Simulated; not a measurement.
# Ga10Pd2, PBE with spin-orbit coupling: a self-consistent calculation at fixed positions

Program: an electronic-structure code (development build), plane waves with its own PAW datasets. The cell is strained, with displaced atoms. It was generated, and needn't be a real material.

## Input

Lengths are in Å, energies in eV and positions fractional. Keys for the starting density, mixing and convergence are left out.

```yaml
crystal:
  lattice:
    - [0.072098, 6.398204, -0.122927]
    - [6.354393, 0.072098, -0.202175]
    - [3.370066, 3.330501, -5.099959]
  atoms:
    - { symbol: Ga, position: [0.002076, 0.007664, 0.991725] }
    - { symbol: Ga, position: [0.505113, 0.504033, 0.996659] }
    - { symbol: Pd, position: [0.251521, 0.246778, 0.499446] }
    - { symbol: Pd, position: [0.743858, 0.735795, 0.509535] }
    - { symbol: Ga, position: [0.789359, 0.285934, 0.721111] }
    - { symbol: Ga, position: [0.293394, 0.497519, 0.713255] }
    - { symbol: Ga, position: [0.497713, 0.990247, 0.717061] }
    - { symbol: Ga, position: [0.98538, 0.787794, 0.726748] }
    - { symbol: Ga, position: [0.710002, 0.513328, 0.272404] }
    - { symbol: Ga, position: [0.211609, 0.70332, 0.277353] }
    - { symbol: Ga, position: [0.007834, 0.215158, 0.27558] }
    - { symbol: Ga, position: [0.504985, 0.005386, 0.284362] }
kpoints:
  mp_grid: { grid: [4, 4, 4], shift: [0.5, 0.5, 0.0] }
magnetization:
  noncollinear: true
  spin_orbit: true
scf:
  occupations: { method: fermi_dirac }
hamiltonian:
  pseudopotentials: { kind: paw_fr }
  xc: pbe
basis:
  ecutwfc: 420
```

## Result

- Free energy: -51783.3038 eV per cell, -4315.2753 eV per atom (its zero depends on the PAW datasets)
- Energy extrapolated to zero smearing: -51783.2491 eV per cell
- Valence electrons: 166
- k-points at the start of the run: 32
- Spin: spinor wavefunctions, with every site's spin moment under 0.01 μB

Electrons near each atom are the smooth valence density's integral over a sphere (radii in Å: Ga 1.40, Pd 1.40). The spheres may overlap, only waves up to 11 Å⁻¹ are summed, and the values aren't ionic charges.

| Atom | Electrons |
|---|---|
| Ga 1 | 12.16 |
| Ga 2 | 12.25 |
| Pd 3 | 17.65 |
| Pd 4 | 17.62 |
| Ga 5 | 12.06 |
| Ga 6 | 12.05 |
| Ga 7 | 12.04 |
| Ga 8 | 12.04 |
| Ga 9 | 12.03 |
| Ga 10 | 12.01 |
| Ga 11 | 11.98 |
| Ga 12 | 12.02 |

Long-wave Fourier components of the smooth valence density, as the integral over the cell of the density times exp(-iG·r), in electrons:

| h k l | d, Å | Re | Im |
|---|---|---|---|
| 0 1 1 | 5.494 | -0.45 | 1.35 |
| 1 0 1 | 5.458 | -0.05 | 1.17 |
| 1 0 0 | 5.274 | -1.18 | 0.93 |
| 0 1 0 | 5.188 | -1.75 | 0.52 |
| 0 0 1 | 4.927 | -24.1 | 1.52 |
| 1 1 1 | 4.551 | 20.6 | 0.86 |
| 1 -1 0 | 4.457 | 20.5 | 0.74 |
| 1 1 2 | 3.470 | -2.42 | -0.78 |
| 1 -1 -1 | 3.336 | -0.55 | -1.42 |
| 1 -1 1 | 3.276 | -0.41 | 1.57 |
| 1 1 0 | 3.230 | -1.09 | -2.57 |
| 2 0 1 | 3.197 | 21.1 | -0.36 |
| 0 2 1 | 3.172 | 20.2 | 0.97 |
| 0 1 2 | 2.995 | 0.76 | 1.10 |

This state isn't known to be the ground state.
